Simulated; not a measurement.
# LaNi9Ti2, a composed functional +U: a self-consistent calculation at fixed positions

Program: an electronic-structure code (development build), plane waves with its own PAW datasets. The cell is a known structure type with other elements put in, at an estimated volume. It was generated, and needn't be a real material.

## Input

Lengths are in Å, energies in eV and positions fractional. Keys for the starting density, mixing and convergence are left out.

```yaml
crystal:
  lattice:
    - [4.88378, 0.0, 0.0]
    - [-2.44189, 4.229482, 0.0]
    - [0.0, -2.819652, 7.893166]
  atoms:
    - { symbol: La, position: [0.0, 0.0, 0.0] }
    - { symbol: Ni, position: [0.5, 0.0001, 0.5001] }
    - { symbol: Ni, position: [0.66645, 0.3328, 0.99925] }
    - { symbol: Ni, position: [0.33355, 0.6672, 0.00075] }
    - { symbol: Ni, position: [0.58665, 0.6694, 0.25605] }
    - { symbol: Ni, position: [0.58665, 0.1733, 0.25605] }
    - { symbol: Ni, position: [0.08275, 0.6694, 0.25605] }
    - { symbol: Ni, position: [0.41335, 0.3306, 0.74395] }
    - { symbol: Ni, position: [0.91725, 0.3306, 0.74395] }
    - { symbol: Ni, position: [0.41335, 0.8267, 0.74395] }
    - { symbol: Ti, position: [0.1447, 0.2894, 0.4341] }
    - { symbol: Ti, position: [0.8553, 0.7106, 0.5659] }
kpoints:
  mp_grid: { grid: [4, 5, 3], shift: [0.5, 0.5, 0.0] }
magnetization:
  spin_polarized: false
scf:
  occupations: { method: gaussian, width: 0.0187 }
  lower_state_search: "off"
hamiltonian:
  pseudopotentials: { kind: paw }
  xc:
    exchange: { pbe: { weight: 1.0, kappa: 0.649, mu: 0.2171 } }
    correlation: lda
  hubbard:
    projectors: all-electron-ortho-atomic
    sites:
      - { species: Ni, l: d, u_eff: 6.29 }
      - { species: Ti, l: d, u_eff: 5.19 }
basis:
  ecutwfc: 420
```

## Result

- Free energy: -64120.2072 eV per cell, -5343.3506 eV per atom (its zero depends on the PAW datasets)
- Energy extrapolated to zero smearing: -64120.2068 eV per cell
- Valence electrons: 197
- k-points at the start of the run: 30
- Spin: not polarised

Electrons near each atom are the smooth valence density's integral over a sphere (radii in Å: La 1.40, Ni 1.38, Ti 1.40). The spheres may overlap, only waves up to 11 Å⁻¹ are summed, and the values aren't ionic charges.

| Atom | Electrons |
|---|---|
| La 1 | 8.34 |
| Ni 2 | 18.07 |
| Ni 3 | 18.01 |
| Ni 4 | 18.01 |
| Ni 5 | 18.02 |
| Ni 6 | 18.03 |
| Ni 7 | 18.02 |
| Ni 8 | 18.02 |
| Ni 9 | 18.02 |
| Ni 10 | 18.03 |
| Ti 11 | 10.58 |
| Ti 12 | 10.58 |

Eigenvalues of the Hubbard occupation matrices (for one spin):

- Ni 2 3d: 0.89 0.90 0.91 0.94 0.94
- Ni 3 3d: 0.91 0.91 0.91 0.92 0.92
- Ni 4 3d: 0.91 0.91 0.91 0.92 0.92
- Ni 5 3d: 0.89 0.91 0.91 0.92 0.95
- Ni 6 3d: 0.89 0.90 0.92 0.92 0.94
- Ni 7 3d: 0.89 0.90 0.92 0.93 0.94
- Ni 8 3d: 0.89 0.91 0.91 0.92 0.95
- Ni 9 3d: 0.89 0.90 0.92 0.93 0.94
- Ni 10 3d: 0.89 0.90 0.92 0.92 0.94
- Ti 11 3d: 0.08 0.10 0.12 0.14 0.83
- Ti 12 3d: 0.08 0.10 0.12 0.14 0.83

Long-wave Fourier components of the smooth valence density, as its integral over the cell times exp(-iG·r), in electrons:

| h k l | d, Å | Re | Im |
|---|---|---|---|
| 0 0 1 | 7.893 | 2.57 | 0.01 |
| 1 0 0 | 4.164 | -40.2 | 0.00 |
| 0 1 -1 | 4.164 | -40.3 | 0.00 |
| 1 -1 0 | 4.164 | -40.1 | -0.01 |
| 1 0 -1 | 3.983 | -13.8 | 0.01 |
| 0 1 0 | 3.983 | -13.8 | -0.01 |
| 1 -1 1 | 3.983 | -13.9 | 0.00 |
| 0 0 2 | 3.947 | -27.9 | -0.02 |
| 1 0 1 | 3.441 | 7.53 | -0.01 |
| 0 1 -2 | 3.441 | 7.66 | 0.01 |
| 1 -1 -1 | 3.441 | 7.30 | 0.02 |
| 0 1 1 | 3.155 | -1.28 | 0.02 |
| 1 0 -2 | 3.155 | -1.23 | -0.02 |
| 1 -1 2 | 3.155 | -1.19 | 0.01 |

A later search on this cell and these settings reached a state 7.4 meV per atom lower, so the state above isn't the ground state.
